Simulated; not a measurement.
# Te10Be2, r2SCAN: a self-consistent calculation at fixed positions

Program: an electronic-structure code (development build), plane waves with its own PAW datasets. The cell is a known structure type with other elements put in, at an estimated volume. It was generated, and needn't be a real material.

## Input

Lengths are in Å, energies in eV and positions fractional. Keys for the starting density, mixing and convergence are left out.

```yaml
crystal:
  lattice:
    - [3.887762, 0.0, 0.0]
    - [1.943881, -7.088222, 0.0]
    - [0.0, 0.0, -13.431037]
  atoms:
    - { symbol: Te, position: [0.6635, 0.673, 0.75] }
    - { symbol: Te, position: [0.3365, 0.327, 0.25] }
    - { symbol: Te, position: [0.2099, 0.5802, 0.5647] }
    - { symbol: Te, position: [0.7901, 0.4198, 0.0647] }
    - { symbol: Te, position: [0.7901, 0.4198, 0.4353] }
    - { symbol: Te, position: [0.2099, 0.5802, 0.9353] }
    - { symbol: Be, position: [0.3143, 0.3714, 0.75] }
    - { symbol: Be, position: [0.6857, 0.6286, 0.25] }
    - { symbol: Te, position: [0.9299, 0.1402, 0.8506] }
    - { symbol: Te, position: [0.0701, 0.8598, 0.3506] }
    - { symbol: Te, position: [0.0701, 0.8598, 0.1494] }
    - { symbol: Te, position: [0.9299, 0.1402, 0.6494] }
kpoints:
  mp_grid: { grid: [5, 3, 2], shift: [0.5, 0.0, 0.5] }
magnetization:
  spin_polarized: false
scf:
  occupations: { method: cold, width: 0.0421 }
  lower_state_search: "off"
hamiltonian:
  pseudopotentials: { kind: paw }
  xc: r2scan
basis:
  ecutwfc: 500
```

## Result

- Free energy: -70131.0726 eV per cell, -5844.2560 eV per atom (its zero depends on the PAW datasets)
- Energy extrapolated to zero smearing: -70131.0702 eV per cell
- Valence electrons: 164
- k-points at the start of the run: 8
- Spin: not polarised

Electrons near each atom are the smooth valence density's integral over a sphere (radii in Å: Te 1.40, Be 1.31). The spheres may overlap, only waves up to 11 Å⁻¹ are summed, and the values aren't ionic charges.

| Atom | Electrons |
|---|---|
| Te 1 | 14.01 |
| Te 2 | 14.01 |
| Te 3 | 14.03 |
| Te 4 | 14.03 |
| Te 5 | 14.03 |
| Te 6 | 14.03 |
| Be 7 | 1.30 |
| Be 8 | 1.30 |
| Te 9 | 14.02 |
| Te 10 | 14.02 |
| Te 11 | 14.02 |
| Te 12 | 14.02 |

Long-wave Fourier components of the smooth valence density, as its integral over the cell times exp(-iG·r), in electrons:

| h k l | d, Å | Re | Im |
|---|---|---|---|
| 0 1 0 | 7.088 | -28.9 | 0.00 |
| 0 0 2 | 6.715 | -9.60 | 0.00 |
| 0 1 1 | 6.269 | 1.38 | 0.00 |
| 0 1 -1 | 6.269 | -1.38 | 0.00 |
| 0 1 2 | 4.875 | -26.8 | 0.00 |
| 0 1 -2 | 4.875 | -26.8 | 0.00 |
| 0 1 3 | 3.785 | 9.48 | 0.00 |
| 0 1 -3 | 3.785 | -9.48 | 0.00 |
| 1 0 0 | 3.749 | 39.0 | 0.00 |
| 1 1 0 | 3.749 | 39.0 | 0.00 |
| 1 0 1 | 3.611 | -15.6 | 0.00 |
| 1 0 -1 | 3.611 | 15.6 | 0.00 |
| 1 1 1 | 3.611 | 15.6 | 0.00 |
| 1 1 -1 | 3.611 | -15.6 | 0.00 |

This state isn't known to be the ground state.
